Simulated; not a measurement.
# ZnF6Sn, r2SCAN: a self-consistent calculation at fixed positions

Program: an electronic-structure code (development build), plane waves with its own PAW datasets. The cell matches entry 1537433 of the Crystallography Open Database, at 0.997 times its volume per atom.

## Input

Lengths are in Å, energies in eV and positions fractional. Keys for the starting density, mixing and convergence are left out.

```yaml
crystal:
  lattice:
    - [5.210291, 0.0, 0.0]
    - [-2.605145, 4.512246, 0.0]
    - [-2.605145, 1.504082, 4.595295]
  atoms:
    - { symbol: Zn, position: [0.5, 0.5, 0.5] }
    - { symbol: F, position: [0.421, 0.981, 0.249] }
    - { symbol: F, position: [0.019, 0.191, 0.249] }
    - { symbol: F, position: [0.809, 0.579, 0.249] }
    - { symbol: F, position: [0.579, 0.019, 0.751] }
    - { symbol: F, position: [0.981, 0.809, 0.751] }
    - { symbol: F, position: [0.191, 0.421, 0.751] }
    - { symbol: Sn, position: [0.0, 0.0, 0.0] }
kpoints:
  mp_grid: { grid: [4, 4, 4], shift: [0.0, 0.0, 0.0] }
magnetization:
  spin_polarized: false
scf:
  occupations: { method: fermi_dirac }
  lower_state_search: "off"
hamiltonian:
  pseudopotentials: { kind: paw }
  xc: r2scan
basis:
  ecutwfc: 500
```

## Result

- Free energy: -14224.6989 eV per cell, -1778.0874 eV per atom (its zero depends on the PAW datasets)
- Energy extrapolated to zero smearing: -14224.6989 eV per cell
- Valence electrons: 68
- k-points at the start of the run: 14
- Spin: not polarised

Electrons near each atom are the smooth valence density's integral over a sphere (radii in Å: Zn 1.40, F 0.96, Sn 1.40). The spheres may overlap, only waves up to 11 Å⁻¹ are summed, and the values aren't ionic charges.

| Atom | Electrons |
|---|---|
| Zn 1 | 10.43 |
| F 2 | 6.72 |
| F 3 | 6.72 |
| F 4 | 6.72 |
| F 5 | 6.72 |
| F 6 | 6.72 |
| F 7 | 6.72 |
| Sn 8 | 12.82 |

Long-wave Fourier components of the smooth valence density, as its integral over the cell times exp(-iG·r), in electrons:

| h k l | d, Å | Re | Im |
|---|---|---|---|
| 0 0 1 | 4.595 | 0.86 | 0.00 |
| 1 0 0 | 4.288 | 6.49 | 0.00 |
| 1 -1 -1 | 4.288 | 6.49 | 0.00 |
| 0 1 0 | 4.288 | 6.49 | 0.00 |
| 1 0 -1 | 3.775 | 14.3 | 0.00 |
| 1 -1 0 | 3.775 | 14.3 | 0.00 |
| 0 1 1 | 3.775 | 14.3 | 0.00 |
| 1 0 1 | 2.739 | 18.9 | 0.00 |
| 1 -1 -2 | 2.739 | 18.9 | 0.00 |
| 0 1 -1 | 2.739 | 18.9 | 0.00 |
| 2 -1 -1 | 2.605 | 1.44 | 0.00 |
| 1 1 0 | 2.605 | 1.44 | 0.00 |
| 1 -2 -1 | 2.605 | 1.44 | 0.00 |
| 0 1 2 | 2.353 | -5.39 | 0.00 |

This state isn't known to be the ground state.
